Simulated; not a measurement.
# Ba2F2Co2Sb2, PBE: a self-consistent calculation at fixed positions

Program: an electronic-structure code (development build), plane waves with its own PAW datasets. The cell is a known structure type with other elements put in, then strained and with its atoms displaced. It was generated, and needn't be a real material.

## Input

Lengths are in Å, energies in eV and positions fractional. Keys for the starting density, mixing and convergence are left out.

```yaml
crystal:
  lattice:
    - [4.432891, 0.034413, 0.020763]
    - [0.034413, 4.43106, -0.038453]
    - [0.045746, -0.084722, 9.843224]
  atoms:
    - { symbol: Ba, position: [0.758304, 0.76609, 0.335868] }
    - { symbol: Ba, position: [0.252356, 0.253853, 0.64298] }
    - { symbol: F, position: [0.264097, 0.749465, 0.501147] }
    - { symbol: F, position: [0.735493, 0.251368, 0.506116] }
    - { symbol: Co, position: [0.251354, 0.792976, 0.004003] }
    - { symbol: Co, position: [0.756533, 0.28, 0.001828] }
    - { symbol: Sb, position: [0.258292, 0.244096, 0.157415] }
    - { symbol: Sb, position: [0.783066, 0.769601, 0.824319] }
kpoints:
  mp_grid: { grid: [4, 4, 2], shift: [0.5, 0.5, 0.5] }
magnetization:
  spin_polarized: false
scf:
  occupations: { method: fermi_dirac }
  lower_state_search: "off"
hamiltonian:
  pseudopotentials: { kind: paw }
  xc: pbe
basis:
  ecutwfc: 420
```

## Result

- Free energy: -36743.5123 eV per cell, -4592.9390 eV per atom (its zero depends on the PAW datasets)
- Energy extrapolated to zero smearing: -36743.3932 eV per cell
- Valence electrons: 98
- k-points at the start of the run: 16
- Spin: not polarised

Electrons near each atom are the smooth valence density's integral over a sphere (radii in Å: Ba 1.40, F 0.96, Co 1.39, Sb 1.40). The spheres may overlap, only waves up to 11 Å⁻¹ are summed, and the values aren't ionic charges.

| Atom | Electrons |
|---|---|
| Ba 1 | 7.33 |
| Ba 2 | 7.39 |
| F 3 | 6.69 |
| F 4 | 6.70 |
| Co 5 | 16.29 |
| Co 6 | 16.23 |
| Sb 7 | 13.20 |
| Sb 8 | 13.07 |

Long-wave Fourier components of the smooth valence density, as its integral over the cell times exp(-iG·r), in electrons:

| h k l | d, Å | Re | Im |
|---|---|---|---|
| 0 0 1 | 9.842 | 23.4 | -0.12 |
| 0 0 2 | 4.921 | 26.6 | -3.71 |
| 1 0 0 | 4.432 | 1.33 | -0.29 |
| 0 1 0 | 4.430 | 3.38 | -0.41 |
| 0 1 -1 | 4.066 | 11.7 | -1.04 |
| 1 0 1 | 4.056 | -8.25 | 1.58 |
| 1 0 -1 | 4.027 | 12.6 | -2.76 |
| 0 1 1 | 4.014 | -7.97 | -0.54 |
| 0 1 -2 | 3.321 | 24.0 | -4.03 |
| 1 0 2 | 3.309 | -25.5 | -0.46 |
| 0 0 3 | 3.281 | 3.38 | -2.39 |
| 1 0 -2 | 3.278 | 21.9 | -5.06 |
| 0 1 2 | 3.264 | -23.6 | -2.11 |
| 1 1 0 | 3.158 | 10.8 | -2.64 |

This state isn't known to be the ground state.
